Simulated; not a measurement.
# Co3B2Ce, r2SCAN +U: a self-consistent calculation at fixed positions

Program: an electronic-structure code (development build), plane waves with its own PAW datasets. The cell is strained, with displaced atoms. It was generated, and needn't be a real material.

## Input

Lengths are in Å, energies in eV and positions fractional. Keys for the starting density, mixing and convergence are left out.

```yaml
crystal:
  lattice:
    - [5.04877272, 0.04299626, -0.09377616]
    - [-2.48715054, 4.26375218, -0.002352]
    - [-0.05629164, -0.03413029, 3.07303875]
  atoms:
    - { symbol: Co, position: [0.48812665, 0.98982845, 0.50454766], spin: 3.0 }
    - { symbol: Co, position: [0.49733174, 0.50161542, 0.50303352], spin: 3.0 }
    - { symbol: Co, position: [0.0011733, 0.51702331, 0.48917427], spin: 3.0 }
    - { symbol: B, position: [0.32749346, 0.6809217, 0.99597046] }
    - { symbol: B, position: [0.66798402, 0.33921344, 0.01240585] }
    - { symbol: Ce, position: [0.9966056, 0.0055457, 0.98585854], spin: 1.0 }
kpoints:
  mp_grid: { grid: [4, 4, 6], shift: [0.0, 0.5, 0.5] }
magnetization:
  spin_polarized: true
scf:
  occupations: { method: fermi_dirac, width: 0.0223 }
hamiltonian:
  pseudopotentials: { kind: paw }
  xc: r2scan
  hubbard:
    projectors: all-electron-ortho-atomic
    sites:
      - { species: Ce, l: f, u_eff: 5.63 }
      - { species: Co, l: d, u_eff: 1.42 }
basis:
  ecutwfc: 500
```

## Result

- Free energy: -22295.0847 eV per cell, -3715.8475 eV per atom (its zero depends on the PAW datasets)
- Energy extrapolated to zero smearing: -22295.0830 eV per cell
- Valence electrons: 69
- k-points at the start of the run: 48
- Spin: collinear
- Total spin moment of the cell: about -0.3 μB

Electrons near each atom are the smooth valence density's integral over a sphere (radii in Å: Co 1.39, B 1.15, Ce 1.40). The spheres may overlap, only waves up to 11 Å⁻¹ are summed, and the values aren't ionic charges. The spin moments are the program's own, from other spheres that don't overlap.

| Atom | Electrons | Spin moment, μB |
|---|---|---|
| Co 1 | 17.47 | 0.97 |
| Co 2 | 17.36 | 1.03 |
| Co 3 | 17.44 | -0.99 |
| B 4 | 3.06 | -0.02 |
| B 5 | 2.99 | -0.01 |
| Ce 6 | 9.56 | -1.03 |

Long-wave Fourier components of the smooth valence density, as its integral over the cell times exp(-iG·r), in electrons:

| h k l | d, Å | Re | Im |
|---|---|---|---|
| 1 0 0 | 4.380 | -9.17 | -1.32 |
| 1 -1 0 | 4.317 | -9.40 | -0.98 |
| 0 1 0 | 4.284 | -9.15 | 2.52 |
| 0 0 1 | 3.071 | -30.7 | 0.08 |
| 1 0 -1 | 2.567 | 13.8 | 2.22 |
| 1 -1 -1 | 2.526 | 13.7 | 0.08 |
| 2 -1 0 | 2.523 | -6.37 | -0.15 |
| 0 1 -1 | 2.522 | 13.6 | -3.33 |
| 1 1 0 | 2.503 | -6.20 | -0.36 |
| 1 -1 1 | 2.479 | 13.0 | 2.00 |
| 0 1 1 | 2.470 | 13.3 | -0.91 |
| 1 -2 0 | 2.468 | -6.65 | 3.06 |
| 1 0 1 | 2.465 | 13.5 | 0.14 |
| 2 0 0 | 2.190 | 32.2 | 1.81 |

This state isn't known to be the ground state. An open f shell has many self-consistent states, and a run often ends in a higher one.
